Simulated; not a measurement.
# Ca4Ga4Au4, revPBE: a self-consistent calculation at fixed positions

Program: an electronic-structure code (development build), plane waves with its own PAW datasets. The cell is a known structure type with other elements put in, at an estimated volume. It was generated, and needn't be a real material.

## Input

Lengths are in Å, energies in eV and positions fractional. Keys for the starting density, mixing and convergence are left out.

```yaml
crystal:
  lattice:
    - [7.378396, 0.0, 0.0]
    - [0.0, 4.548847, 0.0]
    - [0.0, 0.0, 7.800517]
  atoms:
    - { symbol: Ca, position: [0.0088, 0.25, 0.6911] }
    - { symbol: Ca, position: [0.4912, 0.75, 0.1911] }
    - { symbol: Ca, position: [0.5088, 0.25, 0.8089] }
    - { symbol: Ca, position: [0.9912, 0.75, 0.3089] }
    - { symbol: Ga, position: [0.1704, 0.25, 0.0788] }
    - { symbol: Ga, position: [0.3296, 0.75, 0.5788] }
    - { symbol: Ga, position: [0.6704, 0.25, 0.4212] }
    - { symbol: Ga, position: [0.8296, 0.75, 0.9212] }
    - { symbol: Au, position: [0.2983, 0.25, 0.4014] }
    - { symbol: Au, position: [0.2017, 0.75, 0.9014] }
    - { symbol: Au, position: [0.7983, 0.25, 0.0986] }
    - { symbol: Au, position: [0.7017, 0.75, 0.5986] }
kpoints:
  mp_grid: { grid: [3, 4, 3], shift: [0.0, 0.0, 0.0] }
magnetization:
  spin_polarized: false
scf:
  occupations: { method: fermi_dirac }
  lower_state_search: "off"
hamiltonian:
  pseudopotentials: { kind: paw }
  xc: revpbe
basis:
  ecutwfc: 420
```

## Result

- Free energy: -75073.9057 eV per cell, -6256.1588 eV per atom (its zero depends on the PAW datasets)
- Energy extrapolated to zero smearing: -75073.8009 eV per cell
- Valence electrons: 168
- k-points at the start of the run: 12
- Spin: not polarised

Electrons near each atom are the smooth valence density's integral over a sphere (radii in Å: Ca 1.40, Ga 1.40, Au 1.40). The spheres may overlap, only waves up to 11 Å⁻¹ are summed, and the values aren't ionic charges.

| Atom | Electrons |
|---|---|
| Ca 1 | 8.44 |
| Ca 2 | 8.44 |
| Ca 3 | 8.44 |
| Ca 4 | 8.44 |
| Ga 5 | 12.01 |
| Ga 6 | 12.01 |
| Ga 7 | 12.01 |
| Ga 8 | 12.01 |
| Au 9 | 17.93 |
| Au 10 | 17.93 |
| Au 11 | 17.93 |
| Au 12 | 17.93 |

Long-wave Fourier components of the smooth valence density, as its integral over the cell times exp(-iG·r), in electrons:

| h k l | d, Å | Re | Im |
|---|---|---|---|
| 1 0 1 | 5.360 | 23.5 | 0.00 |
| 1 0 -1 | 5.360 | 23.5 | 0.00 |
| 0 1 1 | 3.929 | -27.3 | 0.00 |
| 0 1 -1 | 3.929 | 27.3 | 0.00 |
| 0 0 2 | 3.900 | 20.9 | 0.00 |
| 2 0 0 | 3.689 | -40.9 | 0.00 |
| 1 1 1 | 3.468 | 11.1 | 0.00 |
| 1 1 -1 | 3.468 | 11.1 | 0.00 |
| 1 -1 1 | 3.468 | -11.1 | 0.00 |
| 1 -1 -1 | 3.468 | -11.1 | 0.00 |
| 1 0 2 | 3.448 | 17.8 | 0.00 |
| 1 0 -2 | 3.448 | -17.8 | 0.00 |
| 2 0 1 | 3.335 | 4.06 | 0.00 |
| 2 0 -1 | 3.335 | -4.06 | 0.00 |

This state isn't known to be the ground state.
